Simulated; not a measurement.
# Bi8Rh4, PBE: a self-consistent calculation at fixed positions

Program: an electronic-structure code (development build), plane waves with its own PAW datasets. The cell is strained, with displaced atoms. It was generated, and needn't be a real material.

## Input

Lengths are in Å, energies in eV and positions fractional. Keys for the starting density, mixing and convergence are left out.

```yaml
crystal:
  lattice:
    - [6.542537, 0.010626, -0.040469]
    - [-1.845419, 6.803222, 0.042546]
    - [-1.319596, -2.228801, 6.506494]
  atoms:
    - { symbol: Bi, position: [0.223384, 0.666472, 0.039213] }
    - { symbol: Bi, position: [0.71928, 0.30697, 0.998174] }
    - { symbol: Bi, position: [0.222239, 0.140597, 0.967866] }
    - { symbol: Bi, position: [0.780885, 0.804154, 0.067224] }
    - { symbol: Bi, position: [0.307883, 0.101264, 0.451698] }
    - { symbol: Bi, position: [0.74284, 0.91746, 0.486399] }
    - { symbol: Bi, position: [0.214241, 0.572045, 0.417404] }
    - { symbol: Bi, position: [0.75467, 0.457489, 0.491988] }
    - { symbol: Rh, position: [0.498572, 0.930598, 0.818844] }
    - { symbol: Rh, position: [0.553774, 0.12039, 0.210435] }
    - { symbol: Rh, position: [0.401086, 0.408259, 0.760583] }
    - { symbol: Rh, position: [0.491104, 0.526566, 0.232844] }
kpoints:
  mp_grid: { grid: [3, 3, 3], shift: [0.0, 0.5, 0.0] }
magnetization:
  spin_polarized: false
scf:
  occupations: { method: fermi_dirac }
  lower_state_search: "off"
hamiltonian:
  pseudopotentials: { kind: paw }
  xc: pbe
basis:
  ecutwfc: 420
```

## Result

- Free energy: -124781.1299 eV per cell, -10398.4275 eV per atom (its zero depends on the PAW datasets)
- Energy extrapolated to zero smearing: -124781.0531 eV per cell
- Valence electrons: 188
- k-points at the start of the run: 14
- Spin: not polarised

Electrons near each atom are the smooth valence density's integral over a sphere (radii in Å: Bi 1.40, Rh 1.40). The spheres may overlap, only waves up to 11 Å⁻¹ are summed, and the values aren't ionic charges.

| Atom | Electrons |
|---|---|
| Bi 1 | 12.93 |
| Bi 2 | 13.13 |
| Bi 3 | 12.98 |
| Bi 4 | 12.85 |
| Bi 5 | 12.99 |
| Bi 6 | 12.87 |
| Bi 7 | 12.98 |
| Bi 8 | 13.05 |
| Rh 9 | 16.32 |
| Rh 10 | 16.82 |
| Rh 11 | 16.29 |
| Rh 12 | 16.78 |

Long-wave Fourier components of the smooth valence density, as its integral over the cell times exp(-iG·r), in electrons:

| h k l | d, Å | Re | Im |
|---|---|---|---|
| 0 0 1 | 6.508 | 13.4 | -18.4 |
| 0 1 0 | 6.449 | -3.88 | -7.62 |
| 1 0 0 | 6.067 | -54.3 | -3.75 |
| 0 1 -1 | 5.554 | 3.25 | -7.96 |
| 1 -1 0 | 5.380 | 0.73 | -5.19 |
| 1 0 -1 | 5.223 | -15.3 | -4.71 |
| 1 -1 1 | 4.187 | -8.55 | 2.20 |
| 1 -1 -1 | 4.107 | -0.58 | -4.10 |
| 1 1 -1 | 4.012 | -3.93 | 11.7 |
| 0 1 1 | 3.987 | 11.3 | 5.77 |
| 1 0 1 | 3.926 | 2.50 | -0.99 |
| 1 1 0 | 3.838 | -6.61 | 21.5 |
| 0 1 -2 | 3.371 | 2.18 | 0.76 |
| 0 2 -1 | 3.346 | 3.83 | -0.97 |

This state isn't known to be the ground state.
